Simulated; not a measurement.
# Pt2Cl4, r2SCAN with spin-orbit coupling: a self-consistent calculation at fixed positions

Program: an electronic-structure code (development build), plane waves with its own PAW datasets. The cell is a known structure type with other elements put in, then strained and with its atoms displaced. It was generated, and needn't be a real material.

## Input

Lengths are in Å, energies in eV and positions fractional. Keys for the starting density, mixing and convergence are left out.

```yaml
crystal:
  lattice:
    - [3.809624, 0.054791, 0.020695]
    - [0.048032, 3.370922, 0.015602]
    - [0.059749, 0.051382, 11.174846]
  atoms:
    - { symbol: Pt, position: [0.96025, 0.470296, 0.995233] }
    - { symbol: Pt, position: [0.473889, 0.042088, 0.505388] }
    - { symbol: Cl, position: [0.275588, 0.034842, 0.121949] }
    - { symbol: Cl, position: [0.384743, 0.434071, 0.621265] }
    - { symbol: Cl, position: [0.666961, 0.56197, 0.372434] }
    - { symbol: Cl, position: [0.802278, 0.976444, 0.877466] }
kpoints:
  mp_grid: { grid: [5, 5, 2], shift: [0.5, 0.0, 0.5] }
magnetization:
  noncollinear: true
  spin_orbit: true
scf:
  occupations: { method: gaussian, width: 0.0364 }
hamiltonian:
  pseudopotentials: { kind: paw_fr }
  xc: r2scan
basis:
  ecutwfc: 500
```

## Result

- Free energy: -29356.5901 eV per cell, -4892.7650 eV per atom (its zero depends on the PAW datasets)
- Energy extrapolated to zero smearing: -29356.5901 eV per cell
- Valence electrons: 64
- k-points at the start of the run: 25
- Spin: spinor wavefunctions, with every site's spin moment under 0.01 μB

Electrons near each atom are the smooth valence density's integral over a sphere (radii in Å: Pt 1.40, Cl 1.28). The spheres may overlap, only waves up to 11 Å⁻¹ are summed, and the values aren't ionic charges.

| Atom | Electrons |
|---|---|
| Pt 1 | 17.04 |
| Pt 2 | 17.60 |
| Cl 3 | 6.21 |
| Cl 4 | 6.99 |
| Cl 5 | 6.29 |
| Cl 6 | 6.43 |

Long-wave Fourier components of the smooth valence density, as the integral over the cell of the density times exp(-iG·r), in electrons:

| h k l | d, Å | Re | Im |
|---|---|---|---|
| 0 0 1 | 11.174 | 0.13 | 0.90 |
| 0 0 2 | 5.587 | 31.0 | -0.13 |
| 1 0 0 | 3.808 | -5.03 | 1.73 |
| 0 0 3 | 3.725 | 0.26 | 2.85 |
| 1 0 1 | 3.616 | 27.3 | 5.09 |
| 1 0 -1 | 3.593 | 29.5 | 3.65 |
| 0 1 0 | 3.370 | 0.26 | -5.79 |
| 0 1 1 | 3.234 | -10.8 | 0.99 |
| 0 1 -1 | 3.218 | -13.4 | 0.57 |
| 1 0 2 | 3.162 | -13.1 | 4.90 |
| 1 0 -2 | 3.131 | 12.3 | -3.37 |
| 0 1 2 | 2.897 | -3.87 | -6.16 |
| 0 1 -2 | 2.874 | 3.88 | -3.47 |
| 0 0 4 | 2.793 | 7.75 | -0.67 |

This state isn't known to be the ground state.
